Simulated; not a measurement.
# O4I2Zn2Ba2, B3LYP: a self-consistent calculation at fixed positions

Program: an electronic-structure code (development build), plane waves with its own PAW datasets. The cell is a known structure type with other elements put in, at an estimated volume. It was generated, and needn't be a real material.

## Input

Lengths are in Å, energies in eV and positions fractional. Keys for the starting density, mixing and convergence are left out.

```yaml
crystal:
  lattice:
    - [5.8015, 0.0, 0.0]
    - [2.90075, -6.724109, 0.0]
    - [0.0, 0.0, -5.582836]
  atoms:
    - { symbol: O, position: [0.251, 0.0, 0.0] }
    - { symbol: O, position: [0.749, 0.0, 0.5] }
    - { symbol: O, position: [0.749, 0.0, 0.0] }
    - { symbol: O, position: [0.251, 0.0, 0.5] }
    - { symbol: I, position: [0.748, 0.504, 0.75] }
    - { symbol: I, position: [0.252, 0.496, 0.25] }
    - { symbol: Zn, position: [0.0689, 0.8622, 0.75] }
    - { symbol: Zn, position: [0.9311, 0.1378, 0.25] }
    - { symbol: Ba, position: [0.3971, 0.2058, 0.75] }
    - { symbol: Ba, position: [0.6029, 0.7942, 0.25] }
kpoints:
  mp_grid: { grid: [2, 2, 2], shift: [0, 0, 0] }
magnetization:
  spin_polarized: false
scf:
  occupations: { method: fermi_dirac }
hamiltonian:
  pseudopotentials: { kind: paw }
  xc: b3lyp
basis:
  ecutwfc: 420
```

## Result

The hybrid ran on the mesh above. Its free energy and density were then corrected to a 4×3×3 mesh, by adding the change that a BLYP run showed between the two meshes.

- Free energy: -35920.6743 eV per cell, -3592.0674 eV per atom (its zero depends on the PAW datasets)
- Valence electrons: 102
- k-points at the start of the run: 6
- Spin: not polarised

Electrons near each atom are the smooth valence density's integral over a sphere (radii in Å: O 0.95, I 1.40, Zn 1.40, Ba 1.40). The spheres may overlap, only waves up to 11 Å⁻¹ are summed, and the values aren't ionic charges.

| Atom | Electrons |
|---|---|
| O 1 | 5.56 |
| O 2 | 5.56 |
| O 3 | 5.56 |
| O 4 | 5.56 |
| I 5 | 15.18 |
| I 6 | 15.18 |
| Zn 7 | 10.84 |
| Zn 8 | 10.84 |
| Ba 9 | 7.53 |
| Ba 10 | 7.53 |

Long-wave Fourier components of the smooth valence density, as its integral over the cell times exp(-iG·r), in electrons:

| h k l | d, Å | Re | Im |
|---|---|---|---|
| 0 1 0 | 6.724 | 11.3 | 0.00 |
| 1 0 0 | 5.327 | 7.37 | 0.00 |
| 1 1 0 | 5.327 | 7.37 | 0.00 |
| 0 1 1 | 4.295 | -4.33 | 0.00 |
| 0 1 -1 | 4.295 | 4.33 | 0.00 |
| 1 0 1 | 3.854 | -10.5 | 0.00 |
| 1 0 -1 | 3.854 | 10.5 | 0.00 |
| 1 1 1 | 3.854 | 10.5 | 0.00 |
| 1 1 -1 | 3.854 | -10.5 | 0.00 |
| 1 2 0 | 3.547 | 9.10 | 0.00 |
| 1 -1 0 | 3.547 | 9.10 | 0.00 |
| 0 2 0 | 3.362 | 31.5 | 0.00 |
| 1 2 1 | 2.994 | -42.8 | 0.00 |
| 1 2 -1 | 2.994 | 42.8 | 0.00 |

This state isn't known to be the ground state.
